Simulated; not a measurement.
# GeCs2F6, r2SCAN: a self-consistent calculation at fixed positions

Program: an electronic-structure code (development build), plane waves with its own PAW datasets. The cell is strained, with displaced atoms. It was generated, and needn't be a real material.

## Input

Lengths are in Å, energies in eV and positions fractional. Keys for the starting density, mixing and convergence are left out.

```yaml
crystal:
  lattice:
    - [0.003233, 4.463265, 4.471752]
    - [4.472963, 0.016129, 4.458856]
    - [4.47343, 4.450836, 0.015662]
  atoms:
    - { symbol: Ge, position: [0.994177, 0.993036, 0.999492] }
    - { symbol: Cs, position: [0.251105, 0.257805, 0.260949] }
    - { symbol: Cs, position: [0.735676, 0.770852, 0.746501] }
    - { symbol: F, position: [0.770629, 0.203043, 0.210516] }
    - { symbol: F, position: [0.183631, 0.786016, 0.201886] }
    - { symbol: F, position: [0.228318, 0.808921, 0.783032] }
    - { symbol: F, position: [0.809531, 0.185525, 0.78298] }
    - { symbol: F, position: [0.186168, 0.200149, 0.811609] }
    - { symbol: F, position: [0.808982, 0.790224, 0.192606] }
kpoints:
  mp_grid: { grid: [4, 4, 4], shift: [0.5, 0.0, 0.5] }
magnetization:
  spin_polarized: false
scf:
  occupations: { method: gaussian, width: 0.221 }
  lower_state_search: "off"
hamiltonian:
  pseudopotentials: { kind: paw }
  xc: r2scan
basis:
  ecutwfc: 500
```

## Result

- Free energy: -20542.7349 eV per cell, -2282.5261 eV per atom (its zero depends on the PAW datasets)
- Energy extrapolated to zero smearing: -20542.7349 eV per cell
- Valence electrons: 74
- k-points at the start of the run: 32
- Spin: not polarised

Electrons near each atom are the smooth valence density's integral over a sphere (radii in Å: Ge 1.40, Cs 1.40, F 0.96). The spheres may overlap, only waves up to 11 Å⁻¹ are summed, and the values aren't ionic charges.

| Atom | Electrons |
|---|---|
| Ge 1 | 15.60 |
| Cs 2 | 6.69 |
| Cs 3 | 6.68 |
| F 4 | 6.74 |
| F 5 | 6.81 |
| F 6 | 6.78 |
| F 7 | 6.78 |
| F 8 | 6.79 |
| F 9 | 6.82 |

Long-wave Fourier components of the smooth valence density, as the integral over the cell of the density times exp(-iG·r), in electrons:

| h k l | d, Å | Re | Im |
|---|---|---|---|
| 1 1 1 | 5.163 | 25.7 | 1.63 |
| 1 0 0 | 5.158 | 22.8 | 0.58 |
| 0 0 1 | 5.138 | 22.1 | 0.21 |
| 0 1 0 | 5.138 | 24.1 | 0.76 |
| 0 1 1 | 4.472 | 15.1 | 3.84 |
| 1 1 0 | 4.457 | 15.8 | 1.91 |
| 1 0 1 | 4.449 | 16.0 | -0.12 |
| 2 1 1 | 3.159 | 9.92 | -1.10 |
| 1 2 1 | 3.158 | 9.41 | 2.77 |
| 1 0 -1 | 3.156 | 8.60 | 0.40 |
| 1 1 2 | 3.155 | 9.23 | -1.56 |
| 1 -1 0 | 3.152 | 8.72 | 0.78 |
| 0 1 -1 | 3.139 | 8.90 | -1.48 |
| 1 2 2 | 2.697 | 4.67 | 2.40 |

This state isn't known to be the ground state.
